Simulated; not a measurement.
# Cd4P6Cl2, r2SCAN: a self-consistent calculation at fixed positions

Program: an electronic-structure code (development build), plane waves with its own PAW datasets. The cell is strained, with displaced atoms. It was generated, and needn't be a real material.

## Input

Lengths are in Å, energies in eV and positions fractional. Keys for the starting density, mixing and convergence are left out.

```yaml
crystal:
  lattice:
    - [4.074695, 4.581477, -0.005552]
    - [4.05772, -4.566419, 0.043148]
    - [1.409499, 0.042897, -7.526612]
  atoms:
    - { symbol: Cd, position: [0.147127, 0.839211, 0.014106] }
    - { symbol: Cd, position: [0.857055, 0.211153, 0.485939] }
    - { symbol: Cd, position: [0.645659, 0.37468, 0.897897] }
    - { symbol: Cd, position: [0.357354, 0.617144, 0.408433] }
    - { symbol: P, position: [0.172017, 0.103575, 0.694146] }
    - { symbol: P, position: [0.065628, 0.176883, 0.196518] }
    - { symbol: P, position: [0.018433, 0.464595, 0.950685] }
    - { symbol: P, position: [0.44659, 0.001215, 0.437515] }
    - { symbol: P, position: [0.40752, 0.303575, 0.210839] }
    - { symbol: P, position: [0.308719, 0.366727, 0.739492] }
    - { symbol: Cl, position: [0.60588, 0.884956, 0.998318] }
    - { symbol: Cl, position: [0.917102, 0.589283, 0.506242] }
kpoints:
  mp_grid: { grid: [3, 3, 3], shift: [0.5, 0.5, 0.5] }
magnetization:
  spin_polarized: false
scf:
  occupations: { method: fermi_dirac, width: 0.015 }
  lower_state_search: "off"
hamiltonian:
  pseudopotentials: { kind: paw }
  xc: r2scan
basis:
  ecutwfc: 500
```

## Result

- Free energy: -39796.7946 eV per cell, -3316.3995 eV per atom (its zero depends on the PAW datasets)
- Energy extrapolated to zero smearing: -39796.7946 eV per cell
- Valence electrons: 124
- k-points at the start of the run: 14
- Spin: not polarised

Electrons near each atom are the smooth valence density's integral over a sphere (radii in Å: Cd 1.40, P 1.39, Cl 1.28). The spheres may overlap, only waves up to 11 Å⁻¹ are summed, and the values aren't ionic charges.

| Atom | Electrons |
|---|---|
| Cd 1 | 18.69 |
| Cd 2 | 18.83 |
| Cd 3 | 18.81 |
| Cd 4 | 18.78 |
| P 5 | 4.98 |
| P 6 | 4.60 |
| P 7 | 4.51 |
| P 8 | 4.34 |
| P 9 | 4.60 |
| P 10 | 5.11 |
| Cl 11 | 6.17 |
| Cl 12 | 6.29 |

Long-wave Fourier components of the smooth valence density, as its integral over the cell times exp(-iG·r), in electrons:

| h k l | d, Å | Re | Im |
|---|---|---|---|
| 0 0 1 | 7.533 | 0.12 | -2.14 |
| 1 0 0 | 6.027 | 1.21 | -5.83 |
| 0 1 0 | 6.017 | -11.4 | -8.89 |
| 1 0 1 | 5.071 | -15.6 | -2.83 |
| 0 1 1 | 5.025 | 19.5 | 6.68 |
| 1 -1 0 | 4.574 | -17.5 | -1.69 |
| 0 1 -1 | 4.433 | -3.67 | 14.0 |
| 1 0 -1 | 4.410 | 9.56 | -3.15 |
| 1 1 0 | 4.000 | 43.7 | -6.22 |
| 1 -1 1 | 3.928 | 21.7 | -39.7 |
| 1 -1 -1 | 3.891 | -12.6 | -42.7 |
| 1 1 1 | 3.829 | 2.64 | 1.70 |
| 0 0 2 | 3.766 | 44.7 | 26.8 |
| 1 0 2 | 3.420 | 5.27 | -10.5 |

This state isn't known to be the ground state.
